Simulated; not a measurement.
# Sb2Cd2Br2S4, r2SCAN: a self-consistent calculation at fixed positions

Program: an electronic-structure code (development build), plane waves with its own PAW datasets. The cell matches entry 4001492 of the Crystallography Open Database, at 1.002 times its volume per atom.

## Input

Lengths are in Å, energies in eV and positions fractional. Keys for the starting density, mixing and convergence are left out.

```yaml
crystal:
  lattice:
    - [0.0, 3.933101, 0.0]
    - [6.472457, -1.96655, 0.0]
    - [0.18725, 0.0, -9.664352]
  atoms:
    - { symbol: Sb, position: [0.28673, 0.57346, 0.31185] }
    - { symbol: Sb, position: [0.71327, 0.42654, 0.68815] }
    - { symbol: Cd, position: [0.0, 0.0, 0.0] }
    - { symbol: Cd, position: [0.0, 0.0, 0.5] }
    - { symbol: Br, position: [0.36487, 0.72974, 0.92411] }
    - { symbol: Br, position: [0.63513, 0.27026, 0.07589] }
    - { symbol: S, position: [0.35424, 0.70848, 0.54971] }
    - { symbol: S, position: [0.64576, 0.29152, 0.45029] }
    - { symbol: S, position: [0.91539, 0.83078, 0.25877] }
    - { symbol: S, position: [0.08461, 0.16922, 0.74123] }
kpoints:
  mp_grid: { grid: [5, 3, 2], shift: [0.5, 0.5, 0.5] }
magnetization:
  spin_polarized: false
scf:
  occupations: { method: fermi_dirac }
  lower_state_search: "off"
hamiltonian:
  pseudopotentials: { kind: paw }
  xc: r2scan
basis:
  ecutwfc: 500
```

## Result

- Free energy: -38749.9936 eV per cell, -3874.9994 eV per atom (its zero depends on the PAW datasets)
- Energy extrapolated to zero smearing: -38749.9936 eV per cell
- Valence electrons: 108
- k-points at the start of the run: 15
- Spin: not polarised

Electrons near each atom are the smooth valence density's integral over a sphere (radii in Å: Sb 1.40, Cd 1.40, Br 1.40, S 1.32). The spheres may overlap, only waves up to 11 Å⁻¹ are summed, and the values aren't ionic charges.

| Atom | Electrons |
|---|---|
| Sb 1 | 12.90 |
| Sb 2 | 12.90 |
| Cd 3 | 18.60 |
| Cd 4 | 18.64 |
| Br 5 | 6.11 |
| Br 6 | 6.11 |
| S 7 | 5.34 |
| S 8 | 5.34 |
| S 9 | 5.33 |
| S 10 | 5.33 |

Long-wave Fourier components of the smooth valence density, as its integral over the cell times exp(-iG·r), in electrons:

| h k l | d, Å | Re | Im |
|---|---|---|---|
| 0 0 1 | 9.664 | -10.3 | 0.00 |
| 0 1 0 | 6.471 | 13.7 | 0.00 |
| 0 1 1 | 5.426 | 19.6 | 0.00 |
| 0 1 -1 | 5.330 | -1.39 | 0.00 |
| 0 0 2 | 4.832 | 21.2 | 0.00 |
| 0 1 2 | 3.908 | 28.8 | 0.00 |
| 0 1 -2 | 3.836 | 48.1 | 0.00 |
| 1 0 0 | 3.763 | 22.3 | 0.00 |
| 1 -1 0 | 3.763 | 22.3 | 0.00 |
| 1 0 1 | 3.513 | -9.42 | 0.00 |
| 1 -1 -1 | 3.513 | -9.42 | 0.00 |
| 1 0 -1 | 3.500 | 11.1 | 0.00 |
| 1 -1 1 | 3.500 | 11.1 | 0.00 |
| 0 2 0 | 3.236 | 24.8 | 0.00 |

This state isn't known to be the ground state.
